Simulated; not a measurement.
# NiSbEr, a composed functional: a self-consistent calculation at fixed positions

Program: an electronic-structure code (development build), plane waves with its own PAW datasets. The cell is a known structure type with other elements put in, at an estimated volume. It was generated, and needn't be a real material.

## Input

Lengths are in Å, energies in eV and positions fractional. Keys for the starting density, mixing and convergence are left out.

```yaml
crystal:
  lattice:
    - [0.0, 3.092963, 3.092963]
    - [3.092963, 0.0, 3.092963]
    - [3.092963, 3.092963, 0.0]
  atoms:
    - { symbol: Ni, position: [0.25, 0.25, 0.25] }
    - { symbol: Sb, position: [0.0, 0.0, 0.0] }
    - { symbol: Er, position: [0.5, 0.5, 0.5] }
kpoints:
  mp_grid: { grid: [3, 3, 3], shift: [0, 0, 0] }
magnetization:
  spin_polarized: false
scf:
  occupations: { method: fermi_dirac }
hamiltonian:
  pseudopotentials: { kind: paw }
  xc: { exchange: pbe, correlation: pbe, exx: { coeff: 0.212 } }
basis:
  ecutwfc: 420
```

## Result

The hybrid ran on the mesh above. Its free energy and density were then corrected to a 5×5×5 mesh, by adding the change that a PBE run showed between the two meshes.

- Free energy: -24409.7582 eV per cell, -8136.5861 eV per atom (its zero depends on the PAW datasets)
- Valence electrons: 55
- Spin: not polarised

Electrons near each atom are the smooth valence density's integral over a sphere (radii in Å: Ni 1.38, Sb 1.40, Er 1.40). The spheres may overlap, only waves up to 11 Å⁻¹ are summed, and the values aren't ionic charges.

| Atom | Electrons |
|---|---|
| Ni 1 | 17.96 |
| Sb 2 | 13.30 |
| Er 3 | 20.16 |

Long-wave Fourier components of the smooth valence density, as its integral over the cell times exp(-iG·r), in electrons:

| h k l | d, Å | Re | Im |
|---|---|---|---|
| 0 0 1 | 3.571 | -5.95 | -14.8 |
| 0 1 0 | 3.571 | -5.96 | -14.8 |
| 1 0 0 | 3.571 | -5.95 | -14.8 |
| 1 1 1 | 3.571 | -5.96 | 14.8 |
| 0 1 1 | 3.093 | 10.1 | 0.00 |
| 1 0 1 | 3.093 | 10.1 | 0.00 |
| 1 1 0 | 3.093 | 10.1 | 0.00 |
| 0 1 -1 | 2.187 | 29.0 | 0.02 |
| 1 0 -1 | 2.187 | 29.1 | 0.00 |
| 1 1 2 | 2.187 | 29.0 | -0.01 |
| 1 -1 0 | 2.187 | 29.0 | -0.01 |
| 1 2 1 | 2.187 | 29.0 | 0.00 |
| 2 1 1 | 2.187 | 29.0 | -0.02 |
| 0 1 2 | 1.865 | -4.11 | 9.84 |

A later search on this cell and these settings reached a state 173 meV per atom lower, so the state above isn't the ground state.
